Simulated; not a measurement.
# La4Te4Mn4S4, a composed functional: a self-consistent calculation at fixed positions

Program: an electronic-structure code (development build), plane waves with its own PAW datasets. The cell is a known structure type with other elements put in, then strained and with its atoms displaced. It was generated, and needn't be a real material.

## Input

Lengths are in Å, energies in eV and positions fractional. Keys for the starting density, mixing and convergence are left out.

```yaml
crystal:
  lattice:
    - [6.441004, 0.011504, 0.011404]
    - [0.01376, 7.7689, 0.077177]
    - [-0.638023, 0.072719, 7.441487]
  atoms:
    - { symbol: La, position: [0.369982, 0.057084, 0.230113] }
    - { symbol: La, position: [0.640866, 0.539668, 0.278896] }
    - { symbol: La, position: [0.643389, 0.966645, 0.765054] }
    - { symbol: La, position: [0.348571, 0.470508, 0.720625] }
    - { symbol: Te, position: [0.104477, 0.392452, 0.275957] }
    - { symbol: Te, position: [0.846032, 0.897565, 0.201701] }
    - { symbol: Te, position: [0.86822, 0.608389, 0.720977] }
    - { symbol: Te, position: [0.125019, 0.084267, 0.788798] }
    - { symbol: Mn, position: [0.069547, 0.676787, 0.042155] }
    - { symbol: Mn, position: [0.941693, 0.157534, 0.472625] }
    - { symbol: Mn, position: [0.921975, 0.329171, 0.940595] }
    - { symbol: Mn, position: [0.057607, 0.837657, 0.541023] }
    - { symbol: S, position: [0.592034, 0.281352, 0.007956] }
    - { symbol: S, position: [0.416472, 0.763303, 0.489037] }
    - { symbol: S, position: [0.404129, 0.73032, 0.997636] }
    - { symbol: S, position: [0.613955, 0.224737, 0.502742] }
kpoints:
  mp_grid: { grid: [3, 3, 3], shift: [0.5, 0.5, 0.5] }
magnetization:
  spin_polarized: false
scf:
  occupations: { method: fermi_dirac }
  lower_state_search: "off"
hamiltonian:
  pseudopotentials: { kind: paw }
  xc: { exchange: r2scan, correlation: pbesol }
basis:
  ecutwfc: 500
```

## Result

- Free energy: -72397.1910 eV per cell, -4524.8244 eV per atom (its zero depends on the PAW datasets)
- Energy extrapolated to zero smearing: -72396.8858 eV per cell
- Valence electrons: 192
- k-points at the start of the run: 14
- Spin: not polarised

Electrons near each atom are the smooth valence density's integral over a sphere (radii in Å: La 1.40, Te 1.40, Mn 1.40, S 1.32). The spheres may overlap, only waves up to 11 Å⁻¹ are summed, and the values aren't ionic charges.

| Atom | Electrons |
|---|---|
| La 1 | 8.17 |
| La 2 | 8.20 |
| La 3 | 8.20 |
| La 4 | 8.15 |
| Te 5 | 14.29 |
| Te 6 | 14.26 |
| Te 7 | 14.30 |
| Te 8 | 14.29 |
| Mn 9 | 14.43 |
| Mn 10 | 14.58 |
| Mn 11 | 14.44 |
| Mn 12 | 14.37 |
| S 13 | 5.55 |
| S 14 | 5.50 |
| S 15 | 5.53 |
| S 16 | 5.61 |

Long-wave Fourier components of the smooth valence density, as its integral over the cell times exp(-iG·r), in electrons:

| h k l | d, Å | Re | Im |
|---|---|---|---|
| 0 1 0 | 7.768 | 2.93 | 1.31 |
| 0 0 1 | 7.441 | 0.76 | 2.35 |
| 1 0 0 | 6.418 | 50.6 | 4.97 |
| 0 1 1 | 5.428 | -15.0 | 2.07 |
| 0 1 -1 | 5.321 | -13.7 | -0.17 |
| 1 0 -1 | 5.075 | -0.75 | -3.77 |
| 1 1 0 | 4.961 | 2.05 | -0.35 |
| 1 -1 0 | 4.935 | 0.30 | 0.70 |
| 1 0 1 | 4.671 | 0.32 | 3.49 |
| 1 -1 -1 | 4.267 | -28.4 | -2.39 |
| 1 1 -1 | 4.230 | -26.1 | -3.49 |
| 1 1 1 | 4.032 | -4.29 | 6.23 |
| 1 -1 1 | 3.974 | -5.35 | -1.09 |
| 0 2 0 | 3.884 | -4.82 | -0.97 |

This state isn't known to be the ground state.
